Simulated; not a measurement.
# SbNaF6, PBE: a self-consistent calculation at fixed positions

Program: an electronic-structure code (development build), plane waves with its own PAW datasets. The cell is disordered. It was generated, and needn't be a real material.

## Input

Lengths are in Å, energies in eV and positions fractional. Keys for the starting density, mixing and convergence are left out.

```yaml
crystal:
  lattice:
    - [5.097877, 0.394065, 0.115317]
    - [0.72345, 5.825345, -0.071832]
    - [0.094742, 0.148773, 4.989686]
  atoms:
    - { symbol: Sb, position: [0.505248, 0.025498, 0.612789] }
    - { symbol: Na, position: [0.983235, 0.208954, 0.143711] }
    - { symbol: F, position: [0.858971, 0.611248, 0.515356] }
    - { symbol: F, position: [0.767358, 0.684021, 0.944203] }
    - { symbol: F, position: [0.310707, 0.477772, 0.450553] }
    - { symbol: F, position: [0.533012, 0.457243, 0.802254] }
    - { symbol: F, position: [0.112979, 0.793942, 0.793083] }
    - { symbol: F, position: [0.328011, 0.736766, 0.153092] }
kpoints:
  mp_grid: { grid: [4, 3, 4], shift: [0.5, 0.0, 0.5] }
magnetization:
  spin_polarized: false
scf:
  occupations: { method: fermi_dirac }
  lower_state_search: "off"
hamiltonian:
  pseudopotentials: { kind: paw }
  xc: pbe
basis:
  ecutwfc: 420
```

## Result

- Free energy: -12808.0471 eV per cell, -1601.0059 eV per atom (its zero depends on the PAW datasets)
- Energy extrapolated to zero smearing: -12807.8949 eV per cell
- Valence electrons: 66
- k-points at the start of the run: 24
- Spin: not polarised

Electrons near each atom are the smooth valence density's integral over a sphere (radii in Å: Sb 1.40, Na 1.40, F 0.96). The spheres may overlap, only waves up to 11 Å⁻¹ are summed, and the values aren't ionic charges.

| Atom | Electrons |
|---|---|
| Sb 1 | 12.42 |
| Na 2 | 8.05 |
| F 3 | 6.46 |
| F 4 | 6.44 |
| F 5 | 6.44 |
| F 6 | 6.45 |
| F 7 | 6.45 |
| F 8 | 6.43 |

Long-wave Fourier components of the smooth valence density, as its integral over the cell times exp(-iG·r), in electrons:

| h k l | d, Å | Re | Im |
|---|---|---|---|
| 0 1 0 | 5.753 | -5.45 | 11.1 |
| 1 0 0 | 5.008 | -6.08 | -1.97 |
| 0 0 1 | 4.988 | -3.12 | 9.38 |
| 1 1 0 | 4.214 | -1.41 | -0.43 |
| 0 1 1 | 3.790 | -6.11 | 5.70 |
| 0 1 -1 | 3.748 | 5.71 | 1.30 |
| 1 0 1 | 3.608 | 3.10 | -6.82 |
| 1 0 -1 | 3.464 | 13.7 | 12.0 |
| 1 -1 0 | 3.453 | -2.60 | -2.98 |
| 1 1 1 | 3.288 | 4.70 | -16.4 |
| 1 1 -1 | 3.154 | 22.3 | -6.45 |
| 0 2 0 | 2.876 | -0.35 | -8.60 |
| 1 -1 1 | 2.868 | 24.8 | 3.32 |
| 1 -1 -1 | 2.811 | -10.6 | 2.45 |

This state isn't known to be the ground state.
